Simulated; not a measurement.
# TmInNi4, a composed functional: a self-consistent calculation at fixed positions

Program: an electronic-structure code (development build), plane waves with its own PAW datasets. The cell matches entry 7222521 of the Crystallography Open Database, at 1.036 times its volume per atom.

## Input

Lengths are in Å, energies in eV and positions fractional. Keys for the starting density, mixing and convergence are left out.

```yaml
crystal:
  lattice:
    - [0.0, 3.538084, 3.538084]
    - [3.538084, 0.0, 3.538084]
    - [3.538084, 3.538084, 0.0]
  atoms:
    - { symbol: Tm, position: [0.75, 0.75, 0.75] }
    - { symbol: In, position: [0.0, 0.0, 0.0] }
    - { symbol: Ni, position: [0.37437, 0.37437, 0.37437] }
    - { symbol: Ni, position: [0.87689, 0.37437, 0.37437] }
    - { symbol: Ni, position: [0.37437, 0.37437, 0.87689] }
    - { symbol: Ni, position: [0.37437, 0.87689, 0.37437] }
kpoints:
  mp_grid: { grid: [5, 5, 5], shift: [0.0, 0.0, 0.0] }
magnetization:
  spin_polarized: false
scf:
  occupations: { method: fermi_dirac }
  lower_state_search: "off"
hamiltonian:
  pseudopotentials: { kind: paw }
  xc:
    exchange: { pbe: { weight: 1.0, kappa: 0.546, mu: 0.2706 } }
    correlation: pbe
basis:
  ecutwfc: 420
```

## Result

- Free energy: -42005.7634 eV per cell, -7000.9606 eV per atom (its zero depends on the PAW datasets)
- Energy extrapolated to zero smearing: -42005.4960 eV per cell
- Valence electrons: 108
- k-points at the start of the run: 10
- Spin: not polarised

Electrons near each atom are the smooth valence density's integral over a sphere (radii in Å: Tm 1.40, In 1.40, Ni 1.38). The spheres may overlap, only waves up to 11 Å⁻¹ are summed, and the values aren't ionic charges.

| Atom | Electrons |
|---|---|
| Tm 1 | 20.91 |
| In 2 | 11.47 |
| Ni 3 | 17.72 |
| Ni 4 | 17.72 |
| Ni 5 | 17.72 |
| Ni 6 | 17.72 |

Long-wave Fourier components of the smooth valence density, as its integral over the cell times exp(-iG·r), in electrons:

| h k l | d, Å | Re | Im |
|---|---|---|---|
| 0 0 1 | 4.085 | -12.0 | -3.67 |
| 0 1 0 | 4.085 | -12.0 | -3.67 |
| 1 0 0 | 4.085 | -12.0 | -3.67 |
| 1 1 1 | 4.085 | -12.0 | 3.67 |
| 0 1 1 | 3.538 | -9.04 | 0.00 |
| 1 0 1 | 3.538 | -9.04 | 0.00 |
| 1 1 0 | 3.538 | -9.04 | 0.00 |
| 0 1 -1 | 2.502 | 20.3 | 0.00 |
| 1 0 -1 | 2.502 | 20.3 | 0.00 |
| 1 1 2 | 2.502 | 20.3 | 0.00 |
| 1 2 1 | 2.502 | 20.3 | 0.00 |
| 1 -1 0 | 2.502 | 20.3 | 0.00 |
| 2 1 1 | 2.502 | 20.3 | 0.00 |
| 0 1 2 | 2.134 | 20.8 | -27.8 |

This state isn't known to be the ground state.
